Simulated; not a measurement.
# Bi4I4S4, r2SCAN: a self-consistent calculation at fixed positions

Program: an electronic-structure code (development build), plane waves with its own PAW datasets. The cell is strained, with displaced atoms. It was generated, and needn't be a real material.

## Input

Lengths are in Å, energies in eV and positions fractional. Keys for the starting density, mixing and convergence are left out.

```yaml
crystal:
  lattice:
    - [8.799709, -0.150526, 0.014531]
    - [-0.180596, 10.293483, 0.095689]
    - [0.007111, 0.03903, 4.283643]
  atoms:
    - { symbol: Bi, position: [0.138284, 0.126722, 0.262222] }
    - { symbol: Bi, position: [0.863034, 0.897459, 0.768134] }
    - { symbol: Bi, position: [0.629923, 0.385778, 0.291418] }
    - { symbol: Bi, position: [0.356842, 0.626537, 0.804717] }
    - { symbol: I, position: [0.508242, 0.810881, 0.23893] }
    - { symbol: I, position: [0.548462, 0.184444, 0.746084] }
    - { symbol: I, position: [0.000775, 0.677028, 0.218059] }
    - { symbol: I, position: [0.000132, 0.317157, 0.77052] }
    - { symbol: S, position: [0.83313, 0.074133, 0.257402] }
    - { symbol: S, position: [0.16647, 0.956077, 0.776112] }
    - { symbol: S, position: [0.325199, 0.4602, 0.238217] }
    - { symbol: S, position: [0.678012, 0.562428, 0.757962] }
kpoints:
  mp_grid: { grid: [2, 2, 4], shift: [0.5, 0.0, 0.0] }
magnetization:
  spin_polarized: false
scf:
  occupations: { method: fermi_dirac, width: 0.0467 }
  lower_state_search: "off"
hamiltonian:
  pseudopotentials: { kind: paw }
  xc: r2scan
basis:
  ecutwfc: 500
```

## Result

- Free energy: -83383.9787 eV per cell, -6948.6649 eV per atom (its zero depends on the PAW datasets)
- Energy extrapolated to zero smearing: -83383.9787 eV per cell
- Valence electrons: 152
- k-points at the start of the run: 8
- Spin: not polarised

Electrons near each atom are the smooth valence density's integral over a sphere (radii in Å: Bi 1.40, I 1.40, S 1.32). The spheres may overlap, only waves up to 11 Å⁻¹ are summed, and the values aren't ionic charges.

| Atom | Electrons |
|---|---|
| Bi 1 | 12.58 |
| Bi 2 | 12.55 |
| Bi 3 | 12.60 |
| Bi 4 | 12.61 |
| I 5 | 15.11 |
| I 6 | 15.12 |
| I 7 | 15.06 |
| I 8 | 15.09 |
| S 9 | 5.18 |
| S 10 | 5.21 |
| S 11 | 5.25 |
| S 12 | 5.16 |

Long-wave Fourier components of the smooth valence density, as the integral over the cell of the density times exp(-iG·r), in electrons:

| h k l | d, Å | Re | Im |
|---|---|---|---|
| 0 1 0 | 10.288 | -0.92 | -1.07 |
| 1 0 0 | 8.796 | 1.23 | 4.73 |
| 1 -1 0 | 6.803 | 5.10 | 5.44 |
| 1 1 0 | 6.574 | 13.4 | 0.29 |
| 0 2 0 | 5.144 | -19.2 | -4.10 |
| 1 -2 0 | 4.509 | 22.6 | 0.56 |
| 2 0 0 | 4.398 | 34.5 | -9.16 |
| 1 2 0 | 4.375 | -17.9 | -2.49 |
| 0 0 1 | 4.283 | 7.01 | -0.12 |
| 2 -1 0 | 4.096 | 26.4 | -3.01 |
| 2 1 0 | 3.994 | -28.7 | -0.95 |
| 0 1 1 | 3.980 | 12.3 | 10.0 |
| 0 1 -1 | 3.928 | -15.5 | 4.60 |
| 1 0 1 | 3.857 | -0.69 | -2.26 |

This state isn't known to be the ground state.
